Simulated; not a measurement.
# CrSe, r2SCAN: a self-consistent calculation at fixed positions

Program: an electronic-structure code (development build), plane waves with its own PAW datasets. The cell is a known structure type with other elements put in, at an estimated volume. It was generated, and needn't be a real material.

## Input

Lengths are in Å, energies in eV and positions fractional. Keys for the starting density, mixing and convergence are left out.

```yaml
crystal:
  lattice:
    - [0.0, 2.640286, 2.640286]
    - [2.640286, 0.0, 2.640286]
    - [2.640286, 2.640286, 0.0]
  atoms:
    - { symbol: Cr, position: [0.0, 0.0, 0.0] }
    - { symbol: Se, position: [0.25, 0.25, 0.25] }
kpoints:
  mp_grid: { grid: [6, 6, 6], shift: [0.0, 0.0, 0.0] }
magnetization:
  spin_polarized: false
scf:
  occupations: { method: methfessel_paxton, width: 0.0606 }
  lower_state_search: "off"
hamiltonian:
  pseudopotentials: { kind: paw }
  xc: r2scan
basis:
  ecutwfc: 500
```

## Result

- Free energy: -8859.9897 eV per cell, -4429.9948 eV per atom (its zero depends on the PAW datasets)
- Energy extrapolated to zero smearing: -8859.9901 eV per cell
- Valence electrons: 30
- k-points at the start of the run: 16
- Spin: not polarised

Electrons near each atom are the smooth valence density's integral over a sphere (radii in Å: Cr 1.40, Se 1.40). The spheres may overlap, only waves up to 11 Å⁻¹ are summed, and the values aren't ionic charges.

| Atom | Electrons |
|---|---|
| Cr 1 | 13.76 |
| Se 2 | 15.66 |

Long-wave Fourier components of the smooth valence density, as the integral over the cell of the density times exp(-iG·r), in electrons:

| h k l | d, Å | Re | Im |
|---|---|---|---|
| 0 0 1 | 3.049 | 9.50 | -11.0 |
| 0 1 0 | 3.049 | 9.50 | -11.0 |
| 1 0 0 | 3.049 | 9.50 | -11.0 |
| 1 1 1 | 3.049 | 9.50 | 11.0 |
| 0 1 1 | 2.640 | -1.35 | 0.00 |
| 1 0 1 | 2.640 | -1.35 | 0.00 |
| 1 1 0 | 2.640 | -1.35 | 0.00 |
| 0 1 -1 | 1.867 | 13.4 | 0.00 |
| 1 0 -1 | 1.867 | 13.4 | 0.00 |
| 1 1 2 | 1.867 | 13.4 | 0.00 |
| 1 2 1 | 1.867 | 13.4 | 0.00 |
| 1 -1 0 | 1.867 | 13.4 | 0.00 |
| 2 1 1 | 1.867 | 13.4 | 0.00 |
| 1 1 -1 | 1.592 | 4.94 | -5.96 |

This state isn't known to be the ground state. Spin polarisation was switched off, and a magnetic state may lie much lower.
